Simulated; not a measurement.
# Te2Ni, r2SCAN: a self-consistent calculation at fixed positions

Program: an electronic-structure code (development build), plane waves with its own PAW datasets. The cell is a known structure type with other elements put in, at an estimated volume. It was generated, and needn't be a real material.

## Input

Lengths are in Å, energies in eV and positions fractional. Keys for the starting density, mixing and convergence are left out.

```yaml
crystal:
  lattice:
    - [1.97409746, 3.41923479, 0.0]
    - [-1.97409746, 3.41923479, 0.0]
    - [0.0, 0.0, 5.12012934]
  atoms:
    - { symbol: Te, position: [0.3333, 0.3334, 0.254] }
    - { symbol: Te, position: [0.6667, 0.6666, 0.746] }
    - { symbol: Ni, position: [0.0, 0.0, 0.0] }
kpoints:
  mp_grid: { grid: [5, 5, 4], shift: [0.0, 0.0, 0.5] }
magnetization:
  spin_polarized: false
scf:
  occupations: { method: fermi_dirac, width: 0.0483 }
  lower_state_search: "off"
hamiltonian:
  pseudopotentials: { kind: paw }
  xc: r2scan
basis:
  ecutwfc: 500
```

## Result

- Free energy: -19835.5853 eV per cell, -6611.8618 eV per atom (its zero depends on the PAW datasets)
- Energy extrapolated to zero smearing: -19835.5786 eV per cell
- Valence electrons: 50
- k-points at the start of the run: 30
- Spin: not polarised

Electrons near each atom are the smooth valence density's integral over a sphere (radii in Å: Te 1.40, Ni 1.38). The spheres may overlap, only waves up to 11 Å⁻¹ are summed, and the values aren't ionic charges.

| Atom | Electrons |
|---|---|
| Te 1 | 14.09 |
| Te 2 | 14.09 |
| Ni 3 | 17.72 |

Long-wave Fourier components of the smooth valence density, as its integral over the cell times exp(-iG·r), in electrons:

| h k l | d, Å | Re | Im |
|---|---|---|---|
| 0 0 1 | 5.120 | 15.5 | 0.00 |
| 0 1 0 | 3.419 | 4.06 | 0.00 |
| 1 0 0 | 3.419 | 4.07 | 0.00 |
| 1 1 0 | 3.419 | 4.07 | 0.00 |
| 0 1 1 | 2.844 | -1.96 | 0.00 |
| 0 1 -1 | 2.844 | 28.9 | 0.00 |
| 1 0 1 | 2.844 | -1.96 | 0.00 |
| 1 0 -1 | 2.844 | 28.9 | 0.00 |
| 1 1 1 | 2.844 | 28.9 | 0.00 |
| 1 1 -1 | 2.844 | -1.96 | 0.00 |
| 0 0 2 | 2.560 | -3.56 | 0.00 |
| 0 1 2 | 2.049 | 17.4 | 0.00 |
| 0 1 -2 | 2.049 | 16.3 | 0.00 |
| 1 0 2 | 2.049 | 17.4 | 0.00 |

This state isn't known to be the ground state.
